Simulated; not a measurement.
# NbF6Cs2, a composed functional: a self-consistent calculation at fixed positions

Program: an electronic-structure code (development build), plane waves with its own PAW datasets. The cell is a slab in vacuum. It was generated, and needn't be a real material.

## Input

Lengths are in Å, energies in eV and positions fractional. Keys for the starting density, mixing and convergence are left out.

```yaml
crystal:
  lattice:
    - [5.142456, 0.0, 0.0]
    - [0.079959, -6.371242, 0.0]
    - [0.0, 0.0, 15.839842]
  atoms:
    - { symbol: Nb, position: [0.988537, 0.249623, 0.184608] }
    - { symbol: F, position: [0.777464, 0.260807, 0.09403] }
    - { symbol: F, position: [0.782019, 0.451405, 0.233493] }
    - { symbol: F, position: [0.757117, 0.037358, 0.241827] }
    - { symbol: F, position: [0.15918, 0.245518, 0.286257] }
    - { symbol: F, position: [0.220637, 0.4824, 0.134053] }
    - { symbol: F, position: [0.255363, 0.978181, 0.128488] }
    - { symbol: Cs, position: [0.350019, 0.745742, 0.292519] }
    - { symbol: Cs, position: [0.737336, 0.759411, 0.062321] }
kpoints:
  mp_grid: { grid: [4, 3, 1], shift: [0.5, 0.5, 0.0] }
magnetization:
  spin_polarized: false
scf:
  occupations: { method: fermi_dirac }
  lower_state_search: "off"
hamiltonian:
  pseudopotentials: { kind: paw }
  xc: { exchange: b88, correlation: pbe }
basis:
  ecutwfc: 420
```

## Result

- Free energy: -20822.4424 eV per cell, -2313.6047 eV per atom (its zero depends on the PAW datasets)
- Energy extrapolated to zero smearing: -20822.3417 eV per cell
- Valence electrons: 73
- k-points at the start of the run: 6
- Spin: not polarised

Electrons near each atom are the smooth valence density's integral over a sphere (radii in Å: Nb 1.40, F 0.96, Cs 1.40). The spheres may overlap, only waves up to 11 Å⁻¹ are summed, and the values aren't ionic charges.

| Atom | Electrons |
|---|---|
| Nb 1 | 12.43 |
| F 2 | 6.80 |
| F 3 | 6.80 |
| F 4 | 6.72 |
| F 5 | 6.78 |
| F 6 | 6.70 |
| F 7 | 6.66 |
| Cs 8 | 6.69 |
| Cs 9 | 6.69 |

Long-wave Fourier components of the smooth valence density, as its integral over the cell times exp(-iG·r), in electrons:

| h k l | d, Å | Re | Im |
|---|---|---|---|
| 0 0 1 | 15.840 | 25.5 | -57.9 |
| 0 0 2 | 7.920 | -27.2 | -29.1 |
| 0 1 0 | 6.371 | 0.19 | -14.2 |
| 0 1 1 | 5.911 | -14.6 | -4.02 |
| 0 1 -1 | 5.911 | 14.3 | -4.02 |
| 0 0 3 | 5.280 | -13.2 | 5.11 |
| 1 0 0 | 5.142 | 13.0 | 2.56 |
| 0 1 2 | 4.964 | -9.11 | 13.2 |
| 0 1 -2 | 4.964 | 9.53 | 11.7 |
| 1 0 1 | 4.891 | 5.04 | -6.28 |
| 1 0 -1 | 4.891 | 5.29 | 17.0 |
| 1 0 2 | 4.313 | -4.54 | -6.06 |
| 1 0 -2 | 4.313 | -11.5 | 10.8 |
| 0 1 3 | 4.065 | 7.52 | 11.4 |

This state isn't known to be the ground state.
